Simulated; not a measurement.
# Pt2MgGe2, r2SCAN: a self-consistent calculation at fixed positions

Program: an electronic-structure code (development build), plane waves with its own PAW datasets. The cell is a known structure type with other elements put in, then strained and with its atoms displaced. It was generated, and needn't be a real material.

## Input

Lengths are in Å, energies in eV and positions fractional. Keys for the starting density, mixing and convergence are left out.

```yaml
crystal:
  lattice:
    - [0.022134, 4.052273, -0.015297]
    - [4.054296, 0.022134, -0.027321]
    - [2.070491, 2.055274, -4.836439]
  atoms:
    - { symbol: Pt, position: [0.752937, 0.256249, 0.508172] }
    - { symbol: Pt, position: [0.235408, 0.765381, 0.504255] }
    - { symbol: Mg, position: [0.015098, 0.00205, 0.996947] }
    - { symbol: Ge, position: [0.379745, 0.385411, 0.244244] }
    - { symbol: Ge, position: [0.599602, 0.633889, 0.754881] }
kpoints:
  mp_grid: { grid: [5, 5, 4], shift: [0.0, 0.5, 0.0] }
magnetization:
  spin_polarized: false
scf:
  occupations: { method: fermi_dirac }
  lower_state_search: "off"
hamiltonian:
  pseudopotentials: { kind: paw }
  xc: r2scan
basis:
  ecutwfc: 500
```

## Result

- Free energy: -35606.8034 eV per cell, -7121.3607 eV per atom (its zero depends on the PAW datasets)
- Energy extrapolated to zero smearing: -35606.7688 eV per cell
- Valence electrons: 74
- k-points at the start of the run: 51
- Spin: not polarised

Electrons near each atom are the smooth valence density's integral over a sphere (radii in Å: Pt 1.40, Mg 1.40, Ge 1.40). The spheres may overlap, only waves up to 11 Å⁻¹ are summed, and the values aren't ionic charges.

| Atom | Electrons |
|---|---|
| Pt 1 | 17.42 |
| Pt 2 | 17.43 |
| Mg 3 | 8.81 |
| Ge 4 | 13.74 |
| Ge 5 | 13.85 |

Long-wave Fourier components of the smooth valence density, as its integral over the cell times exp(-iG·r), in electrons:

| h k l | d, Å | Re | Im |
|---|---|---|---|
| 0 0 1 | 4.815 | -20.1 | 1.32 |
| 0 1 1 | 3.754 | -8.47 | 1.02 |
| 1 0 1 | 3.745 | -8.41 | -1.55 |
| 1 0 0 | 3.725 | -7.58 | -1.77 |
| 0 1 0 | 3.719 | -6.91 | 0.79 |
| 1 1 1 | 2.881 | 4.78 | 1.01 |
| 1 -1 0 | 2.850 | 4.78 | -0.40 |
| 0 1 2 | 2.533 | 18.0 | -0.47 |
| 1 0 2 | 2.525 | 20.4 | 0.46 |
| 1 0 -1 | 2.507 | 16.1 | -0.15 |
| 0 1 -1 | 2.500 | 17.3 | -0.93 |
| 1 1 2 | 2.489 | 23.5 | -2.40 |
| 1 -1 -1 | 2.457 | 25.7 | 2.09 |
| 1 1 0 | 2.457 | 25.5 | -1.25 |

This state isn't known to be the ground state.
